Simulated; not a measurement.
# SrBi2O6, a composed functional: a self-consistent calculation at fixed positions

Program: an electronic-structure code (development build), plane waves with its own PAW datasets. The cell is strained, with displaced atoms. It was generated, and needn't be a real material.

## Input

Lengths are in Å, energies in eV and positions fractional. Keys for the starting density, mixing and convergence are left out.

```yaml
crystal:
  lattice:
    - [2.861404, 4.863017, 0.078251]
    - [-2.655039, 4.743872, -0.083128]
    - [0.155536, -0.002714, 5.497015]
  atoms:
    - { symbol: Sr, position: [0.999606, 0.006653, 0.008968] }
    - { symbol: Bi, position: [0.334099, 0.31916, 0.496684] }
    - { symbol: Bi, position: [0.69339, 0.664583, 0.487447] }
    - { symbol: O, position: [0.61501, 0.382886, 0.282079] }
    - { symbol: O, position: [0.972088, 0.63683, 0.292881] }
    - { symbol: O, position: [0.380544, 0.01306, 0.283146] }
    - { symbol: O, position: [0.991675, 0.375055, 0.709323] }
    - { symbol: O, position: [0.343514, 0.660414, 0.749811] }
    - { symbol: O, position: [0.594723, 0.993227, 0.715715] }
kpoints:
  mp_grid: { grid: [4, 4, 4], shift: [0.0, 0.0, 0.0] }
magnetization:
  spin_polarized: false
scf:
  occupations: { method: tetrahedron }
  lower_state_search: "off"
hamiltonian:
  pseudopotentials: { kind: paw }
  xc:
    exchange: { pbe: { weight: 1.0, kappa: 0.949, mu: 0.1273 } }
    correlation: pbe
basis:
  ecutwfc: 420
```

## Result

- Free energy: -31312.5824 eV per cell, -3479.1758 eV per atom (its zero depends on the PAW datasets)
- Valence electrons: 76
- k-points at the start of the run: 36
- Spin: not polarised

Electrons near each atom are the smooth valence density's integral over a sphere (radii in Å: Sr 1.40, Bi 1.40, O 0.95). The spheres may overlap, only waves up to 11 Å⁻¹ are summed, and the values aren't ionic charges.

| Atom | Electrons |
|---|---|
| Sr 1 | 8.03 |
| Bi 2 | 13.27 |
| Bi 3 | 13.60 |
| O 4 | 5.64 |
| O 5 | 5.79 |
| O 6 | 5.72 |
| O 7 | 5.65 |
| O 8 | 5.51 |
| O 9 | 5.70 |

Long-wave Fourier components of the smooth valence density, as its integral over the cell times exp(-iG·r), in electrons:

| h k l | d, Å | Re | Im |
|---|---|---|---|
| 0 0 1 | 5.490 | -22.4 | -1.37 |
| 1 0 0 | 4.867 | -7.31 | 0.42 |
| 1 1 0 | 4.800 | -12.1 | -1.01 |
| 0 1 0 | 4.690 | -6.80 | 0.24 |
| 1 0 1 | 3.735 | 16.1 | -0.94 |
| 0 1 -1 | 3.658 | 15.3 | 0.02 |
| 1 1 -1 | 3.619 | 18.3 | -1.00 |
| 1 1 1 | 3.608 | 19.9 | 0.10 |
| 1 0 -1 | 3.556 | 10.6 | -1.98 |
| 0 1 1 | 3.480 | 13.4 | 1.56 |
| 2 1 0 | 2.820 | 8.66 | -3.47 |
| 1 -1 0 | 2.753 | 5.39 | -3.53 |
| 0 0 2 | 2.745 | -4.72 | 2.59 |
| 1 2 0 | 2.716 | 5.43 | 0.27 |

This state isn't known to be the ground state.
